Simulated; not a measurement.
# KClO4, PBE: a self-consistent calculation at fixed positions

Program: an electronic-structure code (development build), plane waves with its own PAW datasets. The cell is a known structure type with other elements put in, then strained and with its atoms displaced. It was generated, and needn't be a real material.

## Input

Lengths are in Å, energies in eV and positions fractional. Keys for the starting density, mixing and convergence are left out.

```yaml
crystal:
  lattice:
    - [-0.039643, 3.614054, 3.452232]
    - [3.804376, -0.290911, 3.703501]
    - [3.602559, 3.663506, -0.089095]
  atoms:
    - { symbol: K, position: [0.479448, 0.497468, 0.523598] }
    - { symbol: Cl, position: [0.992158, 0.025879, 0.960343] }
    - { symbol: O, position: [0.108487, 0.119119, 0.122201] }
    - { symbol: O, position: [0.59813, 0.121199, 0.154781] }
    - { symbol: O, position: [0.122693, 0.109032, 0.605653] }
    - { symbol: O, position: [0.124702, 0.615773, 0.133365] }
kpoints:
  mp_grid: { grid: [4, 4, 4], shift: [0.5, 0.0, 0.5] }
magnetization:
  spin_polarized: false
scf:
  occupations: { method: fermi_dirac }
  lower_state_search: "off"
hamiltonian:
  pseudopotentials: { kind: paw }
  xc: pbe
basis:
  ecutwfc: 420
```

## Result

- Free energy: -4877.7975 eV per cell, -812.9663 eV per atom (its zero depends on the PAW datasets)
- Energy extrapolated to zero smearing: -4877.7969 eV per cell
- Valence electrons: 40
- k-points at the start of the run: 32
- Spin: not polarised

Electrons near each atom are the smooth valence density's integral over a sphere (radii in Å: K 1.40, Cl 1.28, O 0.95). The spheres may overlap, only waves up to 11 Å⁻¹ are summed, and the values aren't ionic charges.

| Atom | Electrons |
|---|---|
| K 1 | 7.80 |
| Cl 2 | 8.24 |
| O 3 | 5.72 |
| O 4 | 5.57 |
| O 5 | 5.75 |
| O 6 | 5.41 |

Long-wave Fourier components of the smooth valence density, as its integral over the cell times exp(-iG·r), in electrons:

| h k l | d, Å | Re | Im |
|---|---|---|---|
| 0 1 0 | 4.567 | 5.70 | -7.84 |
| 0 0 1 | 4.252 | 4.12 | -6.60 |
| 1 0 0 | 4.170 | 5.17 | -8.07 |
| 1 1 1 | 4.119 | 4.84 | 8.13 |
| 1 0 1 | 3.767 | 9.68 | 0.90 |
| 0 1 1 | 3.715 | 8.27 | -0.52 |
| 1 1 0 | 3.609 | 9.67 | 0.54 |
| 0 1 -1 | 2.731 | 6.73 | 0.23 |
| 1 -1 0 | 2.730 | 7.00 | 0.64 |
| 1 2 1 | 2.642 | 6.66 | 0.39 |
| 1 1 2 | 2.568 | 6.42 | -2.66 |
| 1 0 -1 | 2.539 | 6.31 | 0.24 |
| 2 1 1 | 2.496 | 6.23 | 0.28 |
| 1 -1 1 | 2.371 | -6.71 | 6.77 |

This state isn't known to be the ground state.
